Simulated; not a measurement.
# CoZrI6, a composed functional: a self-consistent calculation at fixed positions

Program: an electronic-structure code (development build), plane waves with its own PAW datasets. The cell is a known structure type with other elements put in, at an estimated volume. It was generated, and needn't be a real material.

## Input

Lengths are in Å, energies in eV and positions fractional. Keys for the starting density, mixing and convergence are left out.

```yaml
crystal:
  lattice:
    - [0.0, 5.871605, 5.871605]
    - [5.871605, 0.0, 5.871605]
    - [5.871605, 5.871605, 0.0]
  atoms:
    - { symbol: Co, position: [0.0, 0.0, 0.0] }
    - { symbol: Zr, position: [0.5, 0.5, 0.5] }
    - { symbol: I, position: [0.748, 0.252, 0.252] }
    - { symbol: I, position: [0.252, 0.748, 0.252] }
    - { symbol: I, position: [0.252, 0.748, 0.748] }
    - { symbol: I, position: [0.748, 0.252, 0.748] }
    - { symbol: I, position: [0.252, 0.252, 0.748] }
    - { symbol: I, position: [0.748, 0.748, 0.252] }
kpoints:
  mp_grid: { grid: [3, 3, 3], shift: [0.0, 0.0, 0.0] }
magnetization:
  spin_polarized: false
scf:
  occupations: { method: fermi_dirac, width: 0.0329 }
  lower_state_search: "off"
hamiltonian:
  pseudopotentials: { kind: paw }
  xc: { exchange: { rpw86: 0.59, rpbe: 0.41 }, correlation: pbesol }
basis:
  ecutwfc: 420
```

## Result

- Free energy: -54715.6096 eV per cell, -6839.4512 eV per atom (its zero depends on the PAW datasets)
- Energy extrapolated to zero smearing: -54715.5818 eV per cell
- Valence electrons: 131
- k-points at the start of the run: 4
- Spin: not polarised

Electrons near each atom are the smooth valence density's integral over a sphere (radii in Å: Co 1.39, Zr 1.40, I 1.40). The spheres may overlap, only waves up to 11 Å⁻¹ are summed, and the values aren't ionic charges.

| Atom | Electrons |
|---|---|
| Co 1 | 15.88 |
| Zr 2 | 9.74 |
| I 3 | 15.07 |
| I 4 | 15.07 |
| I 5 | 15.07 |
| I 6 | 15.07 |
| I 7 | 15.07 |
| I 8 | 15.07 |

Long-wave Fourier components of the smooth valence density, as its integral over the cell times exp(-iG·r), in electrons:

| h k l | d, Å | Re | Im |
|---|---|---|---|
| 0 0 1 | 6.780 | 4.62 | 0.00 |
| 0 1 0 | 6.780 | 4.62 | 0.00 |
| 1 0 0 | 6.780 | 4.62 | 0.00 |
| 1 1 1 | 6.780 | 4.62 | 0.00 |
| 0 1 1 | 5.872 | 53.7 | 0.00 |
| 1 0 1 | 5.872 | 53.7 | 0.00 |
| 1 1 0 | 5.872 | 53.7 | 0.00 |
| 1 2 1 | 4.152 | -3.42 | 0.00 |
| 2 1 1 | 4.152 | -3.42 | 0.00 |
| 0 1 -1 | 4.152 | -3.42 | 0.00 |
| 1 0 -1 | 4.152 | -3.42 | 0.00 |
| 1 1 2 | 4.152 | -3.42 | 0.00 |
| 1 -1 0 | 4.152 | -3.42 | 0.00 |
| 1 1 -1 | 3.541 | 6.93 | 0.00 |

This state isn't known to be the ground state.
